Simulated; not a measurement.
# LuS2Rb, a composed functional: a self-consistent calculation at fixed positions

Program: an electronic-structure code (development build), plane waves with its own PAW datasets. The cell is a known structure type with other elements put in, at an estimated volume. It was generated, and needn't be a real material.

## Input

Lengths are in Å, energies in eV and positions fractional. Keys for the starting density, mixing and convergence are left out.

```yaml
crystal:
  lattice:
    - [2.045712, 3.543274, 0.0]
    - [-2.045712, 3.543274, 0.0]
    - [0.0, -2.362183, 7.531727]
  atoms:
    - { symbol: Lu, position: [0.5, 0.5, 0.5] }
    - { symbol: S, position: [0.2321, 0.2321, 0.6963] }
    - { symbol: S, position: [0.7679, 0.7679, 0.3037] }
    - { symbol: Rb, position: [0.0, 0.0, 0.0] }
kpoints:
  mp_grid: { grid: [3, 3, 2], shift: [0, 0, 0] }
magnetization:
  spin_polarized: false
scf:
  occupations: { method: gaussian, width: 0.2391 }
hamiltonian:
  pseudopotentials: { kind: paw }
  xc:
    exchange: pbe
    correlation: pbe
    exx: [{ coeff: 0.272, omega: 0.492 }, { coeff: 0.109 }]
basis:
  ecutwfc: 420
```

## Result

The hybrid ran on the mesh above. Its free energy and density were then corrected to a 5×5×3 mesh, by adding the change that a PBE run showed between the two meshes.

- Free energy: -19814.1604 eV per cell, -4953.5401 eV per atom (its zero depends on the PAW datasets)
- Valence electrons: 46
- k-points at the start of the run: 8
- Spin: not polarised

Electrons near each atom are the smooth valence density's integral over a sphere (radii in Å: Lu 1.40, S 1.32, Rb 1.40). The spheres may overlap, only waves up to 11 Å⁻¹ are summed, and the values aren't ionic charges.

| Atom | Electrons |
|---|---|
| Lu 1 | 22.68 |
| S 2 | 5.38 |
| S 3 | 5.38 |
| Rb 4 | 7.49 |

Long-wave Fourier components of the smooth valence density, as its integral over the cell times exp(-iG·r), in electrons:

| h k l | d, Å | Re | Im |
|---|---|---|---|
| 0 0 1 | 7.532 | -19.0 | 0.00 |
| 0 0 2 | 3.766 | 18.6 | 0.00 |
| 1 1 -1 | 3.501 | -12.8 | 0.00 |
| 0 1 0 | 3.501 | -12.8 | 0.00 |
| 1 0 0 | 3.501 | -12.8 | 0.00 |
| 0 1 -1 | 3.381 | 16.7 | 0.00 |
| 1 1 0 | 3.381 | 16.7 | 0.00 |
| 1 0 -1 | 3.381 | 16.7 | 0.00 |
| 0 1 1 | 3.002 | 26.2 | 0.00 |
| 1 1 -2 | 3.002 | 26.2 | 0.00 |
| 1 0 1 | 3.002 | 26.2 | 0.00 |
| 0 1 -2 | 2.788 | -10.2 | 0.00 |
| 1 0 -2 | 2.788 | -10.2 | 0.00 |
| 1 1 1 | 2.788 | -10.2 | 0.00 |

This state isn't known to be the ground state.
